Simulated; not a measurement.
# Br2Li2B2, r2SCAN: a self-consistent calculation at fixed positions

Program: an electronic-structure code (development build), plane waves with its own PAW datasets. The cell is a known structure type with other elements put in, then strained and with its atoms displaced. It was generated, and needn't be a real material.

## Input

Lengths are in Å, energies in eV and positions fractional. Keys for the starting density, mixing and convergence are left out.

```yaml
crystal:
  lattice:
    - [3.978939, -0.006647, -0.00589]
    - [-0.006647, 3.994106, 0.017547]
    - [-0.009605, 0.028613, 6.489335]
  atoms:
    - { symbol: Br, position: [0.290613, 0.252711, 0.655776] }
    - { symbol: Br, position: [0.728824, 0.638348, 0.33763] }
    - { symbol: Li, position: [0.265163, 0.26115, 0.172139] }
    - { symbol: Li, position: [0.700205, 0.747296, 0.808686] }
    - { symbol: B, position: [0.708332, 0.344954, 0.98666] }
    - { symbol: B, position: [0.253908, 0.756333, 0.016103] }
kpoints:
  mp_grid: { grid: [5, 5, 3], shift: [0.5, 0.5, 0.5] }
magnetization:
  spin_polarized: false
scf:
  occupations: { method: fermi_dirac }
  lower_state_search: "off"
hamiltonian:
  pseudopotentials: { kind: paw }
  xc: r2scan
basis:
  ecutwfc: 500
```

## Result

- Free energy: -6304.9309 eV per cell, -1050.8218 eV per atom (its zero depends on the PAW datasets)
- Energy extrapolated to zero smearing: -6304.8898 eV per cell
- Valence electrons: 26
- k-points at the start of the run: 38
- Spin: not polarised

Electrons near each atom are the smooth valence density's integral over a sphere (radii in Å: Br 1.40, Li 1.40, B 1.15). The spheres may overlap, only waves up to 11 Å⁻¹ are summed, and the values aren't ionic charges.

| Atom | Electrons |
|---|---|
| Br 1 | 6.05 |
| Br 2 | 6.05 |
| Li 3 | 2.93 |
| Li 4 | 2.92 |
| B 5 | 2.19 |
| B 6 | 2.13 |

Long-wave Fourier components of the smooth valence density, as its integral over the cell times exp(-iG·r), in electrons:

| h k l | d, Å | Re | Im |
|---|---|---|---|
| 0 0 1 | 6.489 | 0.78 | -0.03 |
| 0 1 0 | 3.994 | -3.94 | -0.77 |
| 1 0 0 | 3.979 | -3.04 | -0.05 |
| 0 1 1 | 3.415 | 2.35 | 2.47 |
| 1 0 -1 | 3.397 | -2.15 | 0.58 |
| 0 1 -1 | 3.388 | -1.60 | -1.24 |
| 1 0 1 | 3.388 | 2.10 | -0.95 |
| 0 0 2 | 3.245 | -2.24 | -0.44 |
| 1 -1 0 | 2.824 | 6.30 | -2.31 |
| 1 1 0 | 2.814 | -5.46 | -1.91 |
| 1 -1 -1 | 2.597 | -1.01 | 0.10 |
| 1 1 1 | 2.586 | 1.18 | -0.47 |
| 1 -1 1 | 2.581 | -2.93 | 0.57 |
| 1 1 -1 | 2.578 | 2.95 | 0.55 |

This state isn't known to be the ground state.
